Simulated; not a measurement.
# La2Ge4SiLi, r2SCAN: a self-consistent calculation at fixed positions

Program: an electronic-structure code (development build), plane waves with its own PAW datasets. The cell is a crystal's, with a point defect. It was generated, and needn't be a real material.

## Input

Lengths are in Å, energies in eV and positions fractional. Keys for the starting density, mixing and convergence are left out.

```yaml
crystal:
  lattice:
    - [4.115483, 0.045513, 0.019345]
    - [1.942114, -10.684683, -0.13392]
    - [-0.020391, -0.059576, -4.353509]
  atoms:
    - { symbol: La, position: [0.146889, 0.674537, 0.001716] }
    - { symbol: La, position: [0.845591, 0.32188, 0.025232] }
    - { symbol: Ge, position: [0.073729, 0.894264, 0.515159] }
    - { symbol: Ge, position: [0.924497, 0.112943, 0.489563] }
    - { symbol: Ge, position: [0.44708, 0.114697, 0.975809] }
    - { symbol: Ge, position: [0.539293, 0.891825, 0.997821] }
    - { symbol: Si, position: [0.272411, 0.438862, 0.508042] }
    - { symbol: Li, position: [0.00816, 0.99424, 0.978998] }
kpoints:
  mp_grid: { grid: [5, 2, 4], shift: [0.0, 0.0, 0.0] }
magnetization:
  spin_polarized: false
scf:
  occupations: { method: fermi_dirac }
  lower_state_search: "off"
hamiltonian:
  pseudopotentials: { kind: paw }
  xc: r2scan
basis:
  ecutwfc: 500
```

## Result

- Free energy: -30586.5405 eV per cell, -3823.3176 eV per atom (its zero depends on the PAW datasets)
- Energy extrapolated to zero smearing: -30586.4738 eV per cell
- Valence electrons: 85
- k-points at the start of the run: 22
- Spin: not polarised

Electrons near each atom are the smooth valence density's integral over a sphere (radii in Å: La 1.40, Ge 1.40, Si 1.40, Li 1.40). The spheres may overlap, only waves up to 11 Å⁻¹ are summed, and the values aren't ionic charges.

| Atom | Electrons |
|---|---|
| La 1 | 8.15 |
| La 2 | 8.20 |
| Ge 3 | 13.01 |
| Ge 4 | 12.99 |
| Ge 5 | 13.02 |
| Ge 6 | 13.06 |
| Si 7 | 3.01 |
| Li 8 | 3.76 |

Long-wave Fourier components of the smooth valence density, as its integral over the cell times exp(-iG·r), in electrons:

| h k l | d, Å | Re | Im |
|---|---|---|---|
| 0 1 0 | 10.703 | 32.1 | -2.32 |
| 0 2 0 | 5.351 | 4.11 | 1.67 |
| 0 0 1 | 4.352 | 12.7 | 1.56 |
| 0 1 1 | 4.070 | -2.17 | 3.25 |
| 1 0 0 | 4.057 | 7.56 | -2.91 |
| 1 1 0 | 4.024 | 8.65 | 1.41 |
| 0 1 -1 | 3.994 | -0.32 | -1.40 |
| 1 -1 0 | 3.598 | -10.4 | 0.74 |
| 0 3 0 | 3.567 | -9.51 | 0.37 |
| 1 2 0 | 3.531 | -3.43 | -2.34 |
| 0 2 1 | 3.422 | -5.20 | 0.49 |
| 0 2 -1 | 3.333 | -5.44 | -1.86 |
| 1 -2 0 | 2.999 | 0.49 | -1.01 |
| 1 0 -1 | 2.988 | -30.7 | 1.41 |

This state isn't known to be the ground state.
